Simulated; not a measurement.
# Rh4Zr2, PBE: a self-consistent calculation at fixed positions

Program: an electronic-structure code (development build), plane waves with its own PAW datasets. The cell is a known structure type with other elements put in, then strained and with its atoms displaced. It was generated, and needn't be a real material.

## Input

Lengths are in Å, energies in eV and positions fractional. Keys for the starting density, mixing and convergence are left out.

```yaml
crystal:
  lattice:
    - [-0.00299, 3.54537, 3.57303]
    - [3.619782, 0.014184, 3.555856]
    - [3.641249, 3.549663, -0.007283]
  atoms:
    - { symbol: Rh, position: [0.578823, 0.652664, 0.623591] }
    - { symbol: Rh, position: [0.133532, 0.628582, 0.607707] }
    - { symbol: Rh, position: [0.648986, 0.62459, 0.10494] }
    - { symbol: Rh, position: [0.680302, 0.092341, 0.605388] }
    - { symbol: Zr, position: [0.997327, 0.989091, 0.995923] }
    - { symbol: Zr, position: [0.244232, 0.225501, 0.255008] }
kpoints:
  mp_grid: { grid: [4, 5, 4], shift: [0.0, 0.0, 0.5] }
magnetization:
  spin_polarized: false
scf:
  occupations: { method: fermi_dirac }
  lower_state_search: "off"
hamiltonian:
  pseudopotentials: { kind: paw }
  xc: pbe
basis:
  ecutwfc: 420
```

## Result

- Free energy: -33981.6694 eV per cell, -5663.6116 eV per atom (its zero depends on the PAW datasets)
- Energy extrapolated to zero smearing: -33981.5744 eV per cell
- Valence electrons: 92
- k-points at the start of the run: 40
- Spin: not polarised

Electrons near each atom are the smooth valence density's integral over a sphere (radii in Å: Rh 1.40, Zr 1.40). The spheres may overlap, only waves up to 11 Å⁻¹ are summed, and the values aren't ionic charges.

| Atom | Electrons |
|---|---|
| Rh 1 | 16.77 |
| Rh 2 | 16.85 |
| Rh 3 | 16.73 |
| Rh 4 | 16.83 |
| Zr 5 | 10.14 |
| Zr 6 | 10.17 |

Long-wave Fourier components of the smooth valence density, as its integral over the cell times exp(-iG·r), in electrons:

| h k l | d, Å | Re | Im |
|---|---|---|---|
| 0 0 1 | 4.146 | -11.9 | 9.71 |
| 1 0 0 | 4.139 | -7.89 | 11.2 |
| 1 1 1 | 4.135 | -13.3 | -8.65 |
| 0 1 0 | 4.113 | -5.77 | 15.0 |
| 0 1 1 | 3.632 | -6.50 | -0.73 |
| 1 1 0 | 3.568 | 2.38 | -0.69 |
| 1 0 1 | 3.540 | 0.51 | 1.10 |
| 1 0 -1 | 2.554 | 8.55 | 2.70 |
| 1 1 2 | 2.542 | 9.31 | 1.32 |
| 1 2 1 | 2.537 | 9.23 | 1.01 |
| 1 -1 0 | 2.529 | 9.58 | 6.96 |
| 2 1 1 | 2.517 | 9.16 | -6.78 |
| 0 1 -1 | 2.510 | 8.98 | -1.36 |
| 0 1 2 | 2.188 | 15.1 | 14.3 |

This state isn't known to be the ground state.
